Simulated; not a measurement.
# Si2Au, r2SCAN: a self-consistent calculation at fixed positions

Program: an electronic-structure code (development build), plane waves with its own PAW datasets. The cell is a known structure type with other elements put in, then strained and with its atoms displaced. It was generated, and needn't be a real material.

## Input

Lengths are in Å, energies in eV and positions fractional. Keys for the starting density, mixing and convergence are left out.

```yaml
crystal:
  lattice:
    - [0.00133, 3.211161, -0.011891]
    - [3.198879, 0.001323, 0.016737]
    - [1.579566, 1.620759, -3.926529]
  atoms:
    - { symbol: Si, position: [0.30611, 0.277709, 0.325373] }
    - { symbol: Si, position: [0.6018, 0.69324, 0.693871] }
    - { symbol: Au, position: [0.948855, 0.997153, 0.006268] }
kpoints:
  mp_grid: { grid: [6, 6, 5], shift: [0.0, 0.0, 0.5] }
magnetization:
  spin_polarized: false
scf:
  occupations: { method: methfessel_paxton, width: 0.1008 }
  lower_state_search: "off"
hamiltonian:
  pseudopotentials: { kind: paw }
  xc: r2scan
basis:
  ecutwfc: 500
```

## Result

- Free energy: -14438.4039 eV per cell, -4812.8013 eV per atom (its zero depends on the PAW datasets)
- Energy extrapolated to zero smearing: -14438.4039 eV per cell
- Valence electrons: 27
- k-points at the start of the run: 92
- Spin: not polarised

Electrons near each atom are the smooth valence density's integral over a sphere (radii in Å: Si 1.40, Au 1.40). The spheres may overlap, only waves up to 11 Å⁻¹ are summed, and the values aren't ionic charges.

| Atom | Electrons |
|---|---|
| Si 1 | 3.76 |
| Si 2 | 3.75 |
| Au 3 | 18.41 |

Long-wave Fourier components of the smooth valence density, as its integral over the cell times exp(-iG·r), in electrons:

| h k l | d, Å | Re | Im |
|---|---|---|---|
| 0 0 1 | 3.929 | 12.6 | -0.47 |
| 1 0 1 | 2.980 | 10.2 | 3.01 |
| 0 1 0 | 2.974 | 11.1 | 0.16 |
| 1 0 0 | 2.965 | 9.82 | 3.31 |
| 0 1 1 | 2.952 | 9.94 | -0.30 |
| 1 1 1 | 2.267 | 8.66 | 2.69 |
| 1 -1 0 | 2.265 | 8.63 | 2.66 |
| 1 0 2 | 2.037 | 7.10 | 1.76 |
| 0 1 -1 | 2.037 | 7.26 | 0.41 |
| 1 0 -1 | 2.022 | 6.73 | 2.55 |
| 0 1 2 | 2.016 | 7.17 | -0.44 |
| 1 -1 1 | 1.973 | 6.69 | 1.81 |
| 1 1 0 | 1.966 | 6.49 | 2.29 |
| 0 0 2 | 1.964 | 6.89 | -0.55 |

This state isn't known to be the ground state.
